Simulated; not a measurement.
# CsInS2, HSE06 with spin-orbit coupling: a self-consistent calculation at fixed positions

Program: an electronic-structure code (development build), plane waves with its own PAW datasets. The cell is a known structure type with other elements put in, at an estimated volume. It was generated, and needn't be a real material.

## Input

Lengths are in Å, energies in eV and positions fractional. Keys for the starting density, mixing and convergence are left out.

```yaml
crystal:
  lattice:
    - [4.112503, 0.0, 0.0]
    - [-2.056252, 3.561534, 0.0]
    - [-2.056252, 1.187178, 7.479458]
  atoms:
    - { symbol: Cs, position: [0.0, 0.0, 0.0] }
    - { symbol: In, position: [0.5, 0.5, 0.5] }
    - { symbol: S, position: [0.2343, 0.7657, 0.7029] }
    - { symbol: S, position: [0.7657, 0.2343, 0.2971] }
kpoints:
  mp_grid: { grid: [3, 3, 1], shift: [0, 0, 0] }
magnetization:
  noncollinear: true
  spin_orbit: true
scf:
  occupations: { method: fermi_dirac, width: 0.0406 }
hamiltonian:
  pseudopotentials: { kind: paw_fr }
  xc: hse06
basis:
  ecutwfc: 420
```

## Result

The hybrid ran on the mesh above. Its free energy and density were then corrected to a 5×5×3 mesh, by adding the change that a PBE run showed between the two meshes.

- Free energy: -13082.0316 eV per cell, -3270.5079 eV per atom (its zero depends on the PAW datasets)
- Valence electrons: 34
- k-points at the start of the run: 4
- Spin: spinor wavefunctions, with every site's spin moment under 0.01 μB

Electrons near each atom are the smooth valence density's integral over a sphere (radii in Å: Cs 1.40, In 1.40, S 1.32). The spheres may overlap, only waves up to 11 Å⁻¹ are summed, and the values aren't ionic charges.

| Atom | Electrons |
|---|---|
| Cs 1 | 6.74 |
| In 2 | 11.12 |
| S 3 | 5.26 |
| S 4 | 5.26 |

Long-wave Fourier components of the smooth valence density, as the integral over the cell of the density times exp(-iG·r), in electrons:

| h k l | d, Å | Re | Im |
|---|---|---|---|
| 0 0 1 | 7.479 | -7.42 | 0.00 |
| 0 0 2 | 3.740 | 7.05 | 0.00 |
| 1 0 0 | 3.518 | -3.79 | 0.00 |
| 1 -1 -1 | 3.518 | -3.79 | 0.00 |
| 0 1 0 | 3.518 | -3.79 | 0.00 |
| 1 0 -1 | 3.395 | 5.64 | 0.00 |
| 1 -1 0 | 3.395 | 5.64 | 0.00 |
| 0 1 1 | 3.395 | 5.64 | 0.00 |
| 1 0 1 | 3.007 | 15.5 | 0.00 |
| 0 1 -1 | 3.007 | 15.5 | 0.00 |
| 1 -1 -2 | 3.007 | 15.5 | 0.00 |
| 1 0 -2 | 2.790 | -2.32 | 0.00 |
| 0 1 2 | 2.790 | -2.32 | 0.00 |
| 1 -1 1 | 2.790 | -2.32 | 0.00 |

This state isn't known to be the ground state.
